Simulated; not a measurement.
# CoO, r2SCAN: a self-consistent calculation at fixed positions

Program: an electronic-structure code (development build), plane waves with its own PAW datasets. The cell is a known structure type with other elements put in, at an estimated volume. It was generated, and needn't be a real material.

## Input

Lengths are in Å, energies in eV and positions fractional. Keys for the starting density, mixing and convergence are left out.

```yaml
crystal:
  lattice:
    - [0.0, 2.31619385, 2.31619385]
    - [2.31619385, 0.0, 2.31619385]
    - [2.31619385, 2.31619385, 0.0]
  atoms:
    - { symbol: Co, position: [0.0, 0.0, 0.0], spin: 3.0 }
    - { symbol: O, position: [0.25, 0.25, 0.25] }
kpoints:
  mp_grid: { grid: [7, 7, 7], shift: [0.0, 0.0, 0.0] }
magnetization:
  spin_polarized: true
scf:
  occupations: { method: fermi_dirac, width: 0.0225 }
hamiltonian:
  pseudopotentials: { kind: paw }
  xc: r2scan
basis:
  ecutwfc: 500
```

## Result

- Free energy: -5699.6011 eV per cell, -2849.8005 eV per atom (its zero depends on the PAW datasets)
- Energy extrapolated to zero smearing: -5699.6011 eV per cell
- Valence electrons: 23
- k-points at the start of the run: 20
- Spin: collinear
- Total spin moment of the cell: about 3.0 μB

Electrons near each atom are the smooth valence density's integral over a sphere (radii in Å: Co 1.39, O 0.95). The spheres may overlap, only waves up to 11 Å⁻¹ are summed, and the values aren't ionic charges. The spin moments are the program's own, from other spheres that don't overlap.

| Atom | Electrons | Spin moment, μB |
|---|---|---|
| Co 1 | 16.51 | 2.48 |
| O 2 | 5.74 | 0.27 |

Long-wave Fourier components of the smooth valence density, as its integral over the cell times exp(-iG·r), in electrons:

| h k l | d, Å | Re | Im |
|---|---|---|---|
| 0 0 1 | 2.675 | 11.7 | -4.20 |
| 0 1 0 | 2.675 | 11.7 | -4.20 |
| 1 0 0 | 2.675 | 11.7 | -4.20 |
| 1 1 1 | 2.675 | 11.7 | 4.20 |
| 0 1 1 | 2.316 | 7.18 | 0.00 |
| 1 0 1 | 2.316 | 7.18 | 0.00 |
| 1 1 0 | 2.316 | 7.18 | 0.00 |
| 0 1 -1 | 1.638 | 10.1 | 0.00 |
| 1 0 -1 | 1.638 | 10.1 | 0.00 |
| 1 1 2 | 1.638 | 10.1 | 0.00 |
| 1 2 1 | 1.638 | 10.1 | 0.00 |
| 1 -1 0 | 1.638 | 10.1 | 0.00 |
| 2 1 1 | 1.638 | 10.1 | 0.00 |
| 0 1 2 | 1.397 | 6.53 | 1.47 |

This state isn't known to be the ground state.
